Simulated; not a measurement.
# Br6SnCs2, a composed functional: a self-consistent calculation at fixed positions

Program: an electronic-structure code (development build), plane waves with its own PAW datasets. The cell is a known structure type with other elements put in, at an estimated volume. It was generated, and needn't be a real material.

## Input

Lengths are in Å, energies in eV and positions fractional. Keys for the starting density, mixing and convergence are left out.

```yaml
crystal:
  lattice:
    - [0.0, 5.269738, 5.269738]
    - [5.269738, 0.0, 5.269738]
    - [5.269738, 5.269738, 0.0]
  atoms:
    - { symbol: Br, position: [0.74535, 0.25465, 0.25465] }
    - { symbol: Br, position: [0.25465, 0.74535, 0.25465] }
    - { symbol: Br, position: [0.25465, 0.74535, 0.74535] }
    - { symbol: Br, position: [0.74535, 0.25465, 0.74535] }
    - { symbol: Br, position: [0.25465, 0.25465, 0.74535] }
    - { symbol: Br, position: [0.74535, 0.74535, 0.25465] }
    - { symbol: Sn, position: [0.5, 0.5, 0.5] }
    - { symbol: Cs, position: [0.25, 0.25, 0.25] }
    - { symbol: Cs, position: [0.75, 0.75, 0.75] }
kpoints:
  mp_grid: { grid: [3, 3, 3], shift: [0.0, 0.0, 0.0] }
magnetization:
  spin_polarized: false
scf:
  occupations: { method: gaussian, width: 0.0302 }
  lower_state_search: "off"
hamiltonian:
  pseudopotentials: { kind: paw }
  xc: { exchange: r2scan, correlation: pbe }
basis:
  ecutwfc: 500
```

## Result

- Free energy: -34177.1936 eV per cell, -3797.4660 eV per atom (its zero depends on the PAW datasets)
- Energy extrapolated to zero smearing: -34177.1936 eV per cell
- Valence electrons: 74
- k-points at the start of the run: 4
- Spin: not polarised

Electrons near each atom are the smooth valence density's integral over a sphere (radii in Å: Br 1.40, Sn 1.40, Cs 1.40). The spheres may overlap, only waves up to 11 Å⁻¹ are summed, and the values aren't ionic charges.

| Atom | Electrons |
|---|---|
| Br 1 | 6.16 |
| Br 2 | 6.16 |
| Br 3 | 6.16 |
| Br 4 | 6.16 |
| Br 5 | 6.16 |
| Br 6 | 6.16 |
| Sn 7 | 12.16 |
| Cs 8 | 6.70 |
| Cs 9 | 6.70 |

Long-wave Fourier components of the smooth valence density, as its integral over the cell times exp(-iG·r), in electrons:

| h k l | d, Å | Re | Im |
|---|---|---|---|
| 0 0 1 | 6.085 | -12.8 | 0.00 |
| 0 1 0 | 6.085 | -12.8 | 0.00 |
| 1 0 0 | 6.085 | -12.8 | 0.00 |
| 1 1 1 | 6.085 | -12.8 | 0.00 |
| 0 1 1 | 5.270 | 9.69 | 0.00 |
| 1 0 1 | 5.270 | 9.69 | 0.00 |
| 1 1 0 | 5.270 | 9.69 | 0.00 |
| 0 1 -1 | 3.726 | 9.83 | 0.00 |
| 1 0 -1 | 3.726 | 9.83 | 0.00 |
| 1 1 2 | 3.726 | 9.83 | 0.00 |
| 1 -1 0 | 3.726 | 9.83 | 0.00 |
| 1 2 1 | 3.726 | 9.83 | 0.00 |
| 2 1 1 | 3.726 | 9.83 | 0.00 |
| 0 1 2 | 3.178 | -8.21 | 0.00 |

This state isn't known to be the ground state.
